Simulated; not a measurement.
# PbMo3, PBE: a self-consistent calculation at fixed positions

Program: an electronic-structure code (development build), plane waves with its own PAW datasets. The cell is a known structure type with other elements put in, at an estimated volume. It was generated, and needn't be a real material.

## Input

Lengths are in Å, energies in eV and positions fractional. Keys for the starting density, mixing and convergence are left out.

```yaml
crystal:
  lattice:
    - [4.217653, 0.0, 0.0]
    - [0.0, 4.217653, 0.0]
    - [0.0, 0.0, 4.217653]
  atoms:
    - { symbol: Pb, position: [0.0, 0.0, 0.0] }
    - { symbol: Mo, position: [0.0, 0.5, 0.5] }
    - { symbol: Mo, position: [0.5, 0.0, 0.5] }
    - { symbol: Mo, position: [0.5, 0.5, 0.0] }
kpoints:
  mp_grid: { grid: [4, 4, 4], shift: [0.5, 0.5, 0.5] }
magnetization:
  spin_polarized: false
scf:
  occupations: { method: fermi_dirac }
  lower_state_search: "off"
hamiltonian:
  pseudopotentials: { kind: paw }
  xc: pbe
basis:
  ecutwfc: 420
```

## Result

- Free energy: -26771.5772 eV per cell, -6692.8943 eV per atom (its zero depends on the PAW datasets)
- Energy extrapolated to zero smearing: -26771.4707 eV per cell
- Valence electrons: 56
- k-points at the start of the run: 4
- Spin: not polarised

Electrons near each atom are the smooth valence density's integral over a sphere (radii in Å: Pb 1.40, Mo 1.40). The spheres may overlap, only waves up to 11 Å⁻¹ are summed, and the values aren't ionic charges.

| Atom | Electrons |
|---|---|
| Pb 1 | 12.33 |
| Mo 2 | 12.51 |
| Mo 3 | 12.51 |
| Mo 4 | 12.51 |

Long-wave Fourier components of the smooth valence density, as its integral over the cell times exp(-iG·r), in electrons:

| h k l | d, Å | Re | Im |
|---|---|---|---|
| 0 0 1 | 4.218 | -0.30 | 0.00 |
| 0 1 0 | 4.218 | -0.30 | 0.00 |
| 1 0 0 | 4.218 | -0.30 | 0.00 |
| 0 1 1 | 2.982 | -0.16 | 0.00 |
| 0 1 -1 | 2.982 | -0.16 | 0.00 |
| 1 0 1 | 2.982 | -0.16 | 0.00 |
| 1 0 -1 | 2.982 | -0.16 | 0.00 |
| 1 1 0 | 2.982 | -0.16 | 0.00 |
| 1 -1 0 | 2.982 | -0.16 | 0.00 |
| 1 1 1 | 2.435 | 23.6 | 0.00 |
| 1 1 -1 | 2.435 | 23.6 | 0.00 |
| 1 -1 1 | 2.435 | 23.6 | 0.00 |
| 1 -1 -1 | 2.435 | 23.6 | 0.00 |
| 0 0 2 | 2.109 | 18.9 | 0.00 |

This state isn't known to be the ground state.
